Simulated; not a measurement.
# Hf2Te2Ge2, PBE: a self-consistent calculation at fixed positions

Program: an electronic-structure code (development build), plane waves with its own PAW datasets. The cell matches entry 1538440 of the Crystallography Open Database, at 1.049 times its volume per atom.

## Input

Lengths are in Å, energies in eV and positions fractional. Keys for the starting density, mixing and convergence are left out.

```yaml
crystal:
  lattice:
    - [3.932657, 0.0, 0.0]
    - [0.0, 3.932657, 0.0]
    - [0.0, 0.0, 8.637618]
  atoms:
    - { symbol: Hf, position: [0.0, 0.5, 0.241] }
    - { symbol: Hf, position: [0.5, 0.0, 0.759] }
    - { symbol: Te, position: [0.0, 0.5, 0.62] }
    - { symbol: Te, position: [0.5, 0.0, 0.38] }
    - { symbol: Ge, position: [0.0, 0.0, 0.0] }
    - { symbol: Ge, position: [0.5, 0.5, 0.0] }
kpoints:
  mp_grid: { grid: [5, 5, 2], shift: [0.0, 0.0, 0.0] }
magnetization:
  spin_polarized: false
scf:
  occupations: { method: fermi_dirac }
  lower_state_search: "off"
hamiltonian:
  pseudopotentials: { kind: paw }
  xc: pbe
basis:
  ecutwfc: 420
```

## Result

- Free energy: -53996.4825 eV per cell, -8999.4137 eV per atom (its zero depends on the PAW datasets)
- Energy extrapolated to zero smearing: -53996.4508 eV per cell
- Valence electrons: 112
- k-points at the start of the run: 12
- Spin: not polarised

Electrons near each atom are the smooth valence density's integral over a sphere (radii in Å: Hf 1.40, Te 1.40, Ge 1.40). The spheres may overlap, only waves up to 11 Å⁻¹ are summed, and the values aren't ionic charges.

| Atom | Electrons |
|---|---|
| Hf 1 | 23.86 |
| Hf 2 | 23.86 |
| Te 3 | 14.18 |
| Te 4 | 14.18 |
| Ge 5 | 13.01 |
| Ge 6 | 13.01 |

Long-wave Fourier components of the smooth valence density, as its integral over the cell times exp(-iG·r), in electrons:

| h k l | d, Å | Re | Im |
|---|---|---|---|
| 0 0 1 | 8.638 | 7.70 | 0.00 |
| 0 0 2 | 4.319 | -17.1 | 0.00 |
| 0 1 1 | 3.579 | 0.00 | 23.6 |
| 0 1 -1 | 3.579 | 0.00 | -23.6 |
| 1 0 1 | 3.579 | 0.00 | -23.6 |
| 1 0 -1 | 3.579 | 0.00 | 23.6 |
| 0 1 2 | 2.908 | 0.00 | 22.1 |
| 0 1 -2 | 2.908 | 0.00 | -22.1 |
| 1 0 2 | 2.908 | 0.00 | -22.1 |
| 1 0 -2 | 2.908 | 0.00 | 22.1 |
| 0 0 3 | 2.879 | 24.5 | 0.00 |
| 1 1 0 | 2.781 | -31.9 | 0.00 |
| 1 -1 0 | 2.781 | -31.9 | 0.00 |
| 1 1 1 | 2.647 | 28.3 | 0.00 |

This state isn't known to be the ground state.
